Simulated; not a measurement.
# Zn2AgSb2, LDA: a self-consistent calculation at fixed positions

Program: an electronic-structure code (development build), plane waves with its own PAW datasets. The cell is a crystal's, with a point defect. It was generated, and needn't be a real material.

## Input

Lengths are in Å, energies in eV and positions fractional. Keys for the starting density, mixing and convergence are left out.

```yaml
crystal:
  lattice:
    - [-3.010366, -0.008607, 3.022499]
    - [2.969121, 0.013836, 2.981255]
    - [0.022444, 5.768115, 0.005229]
  atoms:
    - { symbol: Zn, position: [0.002333, 0.49479, 0.754623] }
    - { symbol: Zn, position: [0.485391, 0.991118, 0.246452] }
    - { symbol: Ag, position: [0.003508, 0.50465, 0.249105] }
    - { symbol: Sb, position: [0.98616, 0.978966, 0.989185] }
    - { symbol: Sb, position: [0.505919, 0.499759, 0.503432] }
kpoints:
  mp_grid: { grid: [4, 4, 3], shift: [0.5, 0.5, 0.0] }
magnetization:
  spin_polarized: false
scf:
  occupations: { method: fermi_dirac }
  lower_state_search: "off"
hamiltonian:
  pseudopotentials: { kind: paw }
  xc: lda
basis:
  ecutwfc: 420
```

## Result

- Free energy: -26621.1494 eV per cell, -5324.2299 eV per atom (its zero depends on the PAW datasets)
- Energy extrapolated to zero smearing: -26621.1165 eV per cell
- Valence electrons: 73
- k-points at the start of the run: 24
- Spin: not polarised

Electrons near each atom are the smooth valence density's integral over a sphere (radii in Å: Zn 1.40, Ag 1.40, Sb 1.40). The spheres may overlap, only waves up to 11 Å⁻¹ are summed, and the values aren't ionic charges.

| Atom | Electrons |
|---|---|
| Zn 1 | 11.60 |
| Zn 2 | 11.56 |
| Ag 3 | 18.43 |
| Sb 4 | 13.51 |
| Sb 5 | 13.47 |

Long-wave Fourier components of the smooth valence density, as its integral over the cell times exp(-iG·r), in electrons:

| h k l | d, Å | Re | Im |
|---|---|---|---|
| 0 0 1 | 5.768 | 0.61 | -15.6 |
| 1 0 0 | 4.266 | 15.2 | 0.01 |
| 0 1 0 | 4.207 | -15.2 | 2.13 |
| 1 0 -1 | 3.437 | 20.9 | -4.25 |
| 1 0 1 | 3.423 | 18.7 | 5.17 |
| 0 1 1 | 3.410 | 20.5 | -2.51 |
| 0 1 -1 | 3.388 | 18.1 | 5.12 |
| 1 1 0 | 3.002 | -11.8 | 0.88 |
| 1 -1 0 | 2.990 | -11.7 | -0.76 |
| 0 0 2 | 2.884 | -11.5 | 0.78 |
| 1 1 1 | 2.665 | -1.20 | 14.1 |
| 1 -1 -1 | 2.663 | 0.21 | -12.2 |
| 1 1 -1 | 2.661 | -0.14 | -10.0 |
| 1 -1 1 | 2.646 | -1.18 | 12.0 |

This state isn't known to be the ground state.
